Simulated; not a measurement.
# Mn2O2, PBE +U: a self-consistent calculation at fixed positions

Program: an electronic-structure code (development build), plane waves with its own PAW datasets. The cell is a known structure type with other elements put in, at an estimated volume. It was generated, and needn't be a real material.

## Input

Lengths are in Å, energies in eV and positions fractional. Keys for the starting density, mixing and convergence are left out.

```yaml
crystal:
  lattice:
    - [4.38539259, 2.19269629, 2.19269629]
    - [2.19269629, 4.38539259, 2.19269629]
    - [2.19269629, 2.19269629, 4.38539259]
  atoms:
    - { symbol: Mn, position: [0.0, 0.0, 0.0], spin: 5.0 }
    - { symbol: Mn, position: [0.5, 0.5, 0.5], spin: -5.0 }
    - { symbol: O, position: [0.25, 0.25, 0.25] }
    - { symbol: O, position: [0.75, 0.75, 0.75] }
kpoints:
  mp_grid: { grid: [7, 7, 7], shift: [0.0, 0.0, 0.0] }
magnetization:
  spin_polarized: true
scf:
  occupations: { method: fermi_dirac }
hamiltonian:
  pseudopotentials: { kind: paw }
  xc: pbe
  hubbard:
    projectors: all-electron-ortho-atomic
    sites: [{ species: Mn, l: d, u_eff: 4.9 }]
basis:
  ecutwfc: 420
```

## Result

- Free energy: -8930.8027 eV per cell, -2232.7007 eV per atom (its zero depends on the PAW datasets)
- Energy extrapolated to zero smearing: -8930.8027 eV per cell
- Valence electrons: 42
- k-points at the start of the run: 44
- Spin: collinear
- Total spin moment of the cell: about 0.0 μB

Electrons near each atom are the smooth valence density's integral over a sphere (radii in Å: Mn 1.40, O 0.95). The spheres may overlap, only waves up to 11 Å⁻¹ are summed, and the values aren't ionic charges. The spin moments are the program's own, from other spheres that don't overlap.

| Atom | Electrons | Spin moment, μB |
|---|---|---|
| Mn 1 | 14.25 | 4.22 |
| Mn 2 | 14.25 | -4.22 |
| O 3 | 5.75 | 0.00 |
| O 4 | 5.75 | 0.00 |

Long-wave Fourier components of the smooth valence density, as its integral over the cell times exp(-iG·r), in electrons:

| h k l | d, Å | Re | Im |
|---|---|---|---|
| 0 1 1 | 2.532 | 10.6 | 0.00 |
| 1 0 1 | 2.532 | 10.6 | 0.00 |
| 1 1 0 | 2.532 | 10.6 | 0.00 |
| 2 2 2 | 2.532 | 10.6 | 0.00 |
| 1 1 2 | 2.193 | 23.4 | 0.00 |
| 1 2 1 | 2.193 | 23.4 | 0.00 |
| 2 1 1 | 2.193 | 23.4 | 0.00 |
| 0 1 -1 | 1.550 | 15.0 | 0.00 |
| 1 0 -1 | 1.550 | 15.0 | 0.00 |
| 1 -1 0 | 1.550 | 15.0 | 0.00 |
| 2 3 3 | 1.550 | 15.0 | 0.00 |
| 3 2 3 | 1.550 | 15.0 | 0.00 |
| 3 3 2 | 1.550 | 15.0 | 0.00 |
| 0 0 2 | 1.322 | 5.96 | 0.00 |

This state isn't known to be the ground state.
